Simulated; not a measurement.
# AgO6MoSr2, PBE: a self-consistent calculation at fixed positions

Program: an electronic-structure code (development build), plane waves with its own PAW datasets. The cell is a known structure type with other elements put in, then strained and with its atoms displaced. It was generated, and needn't be a real material.

## Input

Lengths are in Å, energies in eV and positions fractional. Keys for the starting density, mixing and convergence are left out.

```yaml
crystal:
  lattice:
    - [0.105241, 3.9264, 3.978922]
    - [4.046825, 0.051513, 4.03265]
    - [4.062788, 3.99609, 0.03555]
  atoms:
    - { symbol: Ag, position: [0.000748, 0.998016, 0.996902] }
    - { symbol: O, position: [0.727241, 0.263847, 0.264922] }
    - { symbol: O, position: [0.262419, 0.736976, 0.261336] }
    - { symbol: O, position: [0.265334, 0.735636, 0.731984] }
    - { symbol: O, position: [0.728998, 0.273509, 0.733349] }
    - { symbol: O, position: [0.262673, 0.264188, 0.731191] }
    - { symbol: O, position: [0.734715, 0.735156, 0.266559] }
    - { symbol: Mo, position: [0.495614, 0.50334, 0.502826] }
    - { symbol: Sr, position: [0.257734, 0.250064, 0.245375] }
    - { symbol: Sr, position: [0.750996, 0.743837, 0.753389] }
kpoints:
  mp_grid: { grid: [4, 4, 4], shift: [0.0, 0.0, 0.5] }
magnetization:
  spin_polarized: false
scf:
  occupations: { method: fermi_dirac }
  lower_state_search: "off"
hamiltonian:
  pseudopotentials: { kind: paw }
  xc: pbe
basis:
  ecutwfc: 420
```

## Result

- Free energy: -23043.5552 eV per cell, -2304.3555 eV per atom (its zero depends on the PAW datasets)
- Energy extrapolated to zero smearing: -23043.5096 eV per cell
- Valence electrons: 89
- k-points at the start of the run: 32
- Spin: not polarised

Electrons near each atom are the smooth valence density's integral over a sphere (radii in Å: Ag 1.40, O 0.95, Mo 1.40, Sr 1.40). The spheres may overlap, only waves up to 11 Å⁻¹ are summed, and the values aren't ionic charges.

| Atom | Electrons |
|---|---|
| Ag 1 | 18.52 |
| O 2 | 5.74 |
| O 3 | 5.77 |
| O 4 | 5.78 |
| O 5 | 5.79 |
| O 6 | 5.76 |
| O 7 | 5.76 |
| Mo 8 | 14.38 |
| Sr 9 | 8.01 |
| Sr 10 | 8.01 |

Long-wave Fourier components of the smooth valence density, as its integral over the cell times exp(-iG·r), in electrons:

| h k l | d, Å | Re | Im |
|---|---|---|---|
| 1 1 1 | 4.663 | 3.18 | 0.46 |
| 0 0 1 | 4.609 | 2.41 | 0.42 |
| 0 1 0 | 4.583 | 1.90 | 0.43 |
| 1 0 0 | 4.502 | 1.71 | -0.40 |
| 0 1 1 | 4.000 | 22.6 | -0.37 |
| 1 1 0 | 3.987 | 22.5 | 0.37 |
| 1 0 1 | 3.934 | 22.5 | 0.66 |
| 1 2 1 | 2.856 | 19.4 | -0.30 |
| 1 1 2 | 2.849 | 19.4 | -0.05 |
| 0 1 -1 | 2.808 | 19.2 | 0.42 |
| 2 1 1 | 2.793 | 19.0 | 0.08 |
| 1 0 -1 | 2.793 | 19.1 | -0.28 |
| 1 -1 0 | 2.763 | 18.9 | -0.89 |
| 1 2 2 | 2.442 | 5.90 | 1.04 |

This state isn't known to be the ground state.
